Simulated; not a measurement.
# S8Pd2P2NaH, PBE: a self-consistent calculation at fixed positions

Program: an electronic-structure code (development build), plane waves with its own PAW datasets. The cell is a crystal's, with a point defect. It was generated, and needn't be a real material.

## Input

Lengths are in Å, energies in eV and positions fractional. Keys for the starting density, mixing and convergence are left out.

```yaml
crystal:
  lattice:
    - [0.209855, 7.111459, -0.132699]
    - [7.230614, 0.209855, -0.067353]
    - [3.776601, 3.77171, -6.024942]
  atoms:
    - { symbol: S, position: [0.306948, 0.482793, 0.697337] }
    - { symbol: S, position: [0.499933, 0.979946, 0.698769] }
    - { symbol: S, position: [0.015846, 0.779488, 0.716052] }
    - { symbol: S, position: [0.811973, 0.281871, 0.732942] }
    - { symbol: S, position: [0.176923, 0.715264, 0.288868] }
    - { symbol: S, position: [0.055961, 0.189245, 0.282995] }
    - { symbol: S, position: [0.488562, 0.00074, 0.322053] }
    - { symbol: S, position: [0.718101, 0.506272, 0.275927] }
    - { symbol: Pd, position: [0.997878, 0.496538, 0.975014] }
    - { symbol: Pd, position: [0.514511, 0.985585, 0.990818] }
    - { symbol: P, position: [0.242896, 0.700701, 0.547265] }
    - { symbol: P, position: [0.745305, 0.256688, 0.477998] }
    - { symbol: Na, position: [0.217297, 0.253863, 0.498402] }
    - { symbol: H, position: [0.748279, 0.762536, 0.511886] }
kpoints:
  mp_grid: { grid: [3, 3, 3], shift: [0.0, 0.5, 0.5] }
magnetization:
  spin_polarized: false
scf:
  occupations: { method: fermi_dirac }
  lower_state_search: "off"
hamiltonian:
  pseudopotentials: { kind: paw }
  xc: pbe
basis:
  ecutwfc: 420
```

## Result

- Free energy: -24171.7576 eV per cell, -1726.5541 eV per atom (its zero depends on the PAW datasets)
- Energy extrapolated to zero smearing: -24171.6846 eV per cell
- Valence electrons: 104
- k-points at the start of the run: 14
- Spin: not polarised

Electrons near each atom are the smooth valence density's integral over a sphere (radii in Å: S 1.32, Pd 1.40, P 1.39, Na 1.40, H 0.66). The spheres may overlap, only waves up to 11 Å⁻¹ are summed, and the values aren't ionic charges.

| Atom | Electrons |
|---|---|
| S 1 | 6.08 |
| S 2 | 5.43 |
| S 3 | 6.14 |
| S 4 | 5.28 |
| S 5 | 5.24 |
| S 6 | 5.27 |
| S 7 | 5.31 |
| S 8 | 5.79 |
| Pd 9 | 17.82 |
| Pd 10 | 17.32 |
| P 11 | 6.67 |
| P 12 | 5.58 |
| Na 13 | 8.31 |
| H 14 | 0.40 |

Long-wave Fourier components of the smooth valence density, as its integral over the cell times exp(-iG·r), in electrons:

| h k l | d, Å | Re | Im |
|---|---|---|---|
| 0 1 1 | 6.213 | -1.44 | 5.45 |
| 1 0 1 | 6.189 | -0.09 | 11.2 |
| 0 1 0 | 6.118 | -0.74 | -5.76 |
| 1 0 0 | 5.993 | 2.87 | -7.51 |
| 0 0 1 | 5.921 | 5.64 | 4.02 |
| 1 1 1 | 5.215 | -39.0 | -2.19 |
| 1 -1 0 | 4.921 | -39.0 | 3.90 |
| 1 1 2 | 3.992 | -27.4 | -7.16 |
| 1 1 0 | 3.840 | -28.9 | -1.47 |
| 1 -1 1 | 3.810 | -29.7 | -4.79 |
| 1 -1 -1 | 3.760 | -24.1 | 5.16 |
| 0 2 1 | 3.610 | 28.4 | 5.11 |
| 2 0 1 | 3.549 | 26.6 | 4.91 |
| 1 0 2 | 3.505 | -3.57 | -1.58 |

This state isn't known to be the ground state.
